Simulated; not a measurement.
# Si2Ti2Ca, HSE06: a self-consistent calculation at fixed positions

Program: an electronic-structure code (development build), plane waves with its own PAW datasets. The cell is a known structure type with other elements put in, at an estimated volume. It was generated, and needn't be a real material.

## Input

Lengths are in Å, energies in eV and positions fractional. Keys for the starting density, mixing and convergence are left out.

```yaml
crystal:
  lattice:
    - [0.0, 4.145276, 0.0]
    - [4.145276, 0.0, 0.0]
    - [2.072638, 2.072638, -5.407746]
  atoms:
    - { symbol: Si, position: [0.381, 0.381, 0.238] }
    - { symbol: Si, position: [0.619, 0.619, 0.762] }
    - { symbol: Ti, position: [0.75, 0.25, 0.5] }
    - { symbol: Ti, position: [0.25, 0.75, 0.5] }
    - { symbol: Ca, position: [0.0, 0.0, 0.0] }
kpoints:
  mp_grid: { grid: [3, 3, 2], shift: [0, 0, 0] }
magnetization:
  spin_polarized: false
scf:
  occupations: { method: fermi_dirac }
hamiltonian:
  pseudopotentials: { kind: paw }
  xc: hse06
basis:
  ecutwfc: 420
```

## Result

The hybrid ran on the mesh above. Its free energy and density were then corrected to a 5×5×4 mesh, by adding the change that a PBE run showed between the two meshes.

- Free energy: -8090.6465 eV per cell, -1618.1293 eV per atom (its zero depends on the PAW datasets)
- Valence electrons: 42
- k-points at the start of the run: 8
- Spin: not polarised

Electrons near each atom are the smooth valence density's integral over a sphere (radii in Å: Si 1.40, Ti 1.40, Ca 1.40). The spheres may overlap, only waves up to 11 Å⁻¹ are summed, and the values aren't ionic charges.

| Atom | Electrons |
|---|---|
| Si 1 | 3.64 |
| Si 2 | 3.64 |
| Ti 3 | 11.01 |
| Ti 4 | 11.01 |
| Ca 5 | 8.45 |

Long-wave Fourier components of the smooth valence density, as its integral over the cell times exp(-iG·r), in electrons:

| h k l | d, Å | Re | Im |
|---|---|---|---|
| 0 0 1 | 5.408 | -11.8 | 0.00 |
| 0 1 0 | 3.871 | 3.96 | 0.00 |
| 0 1 1 | 3.871 | 3.96 | 0.00 |
| 1 0 0 | 3.871 | 3.96 | 0.00 |
| 1 0 1 | 3.871 | 3.96 | 0.00 |
| 1 1 1 | 2.931 | -6.50 | 0.00 |
| 1 -1 0 | 2.931 | -6.49 | 0.00 |
| 0 1 2 | 2.720 | 6.21 | 0.00 |
| 0 1 -1 | 2.720 | 6.21 | 0.00 |
| 1 0 2 | 2.720 | 6.21 | 0.00 |
| 1 0 -1 | 2.720 | 6.21 | 0.00 |
| 0 0 2 | 2.704 | 16.6 | 0.00 |
| 1 1 0 | 2.577 | 17.5 | 0.00 |
| 1 -1 1 | 2.577 | 17.5 | 0.00 |

This state isn't known to be the ground state.
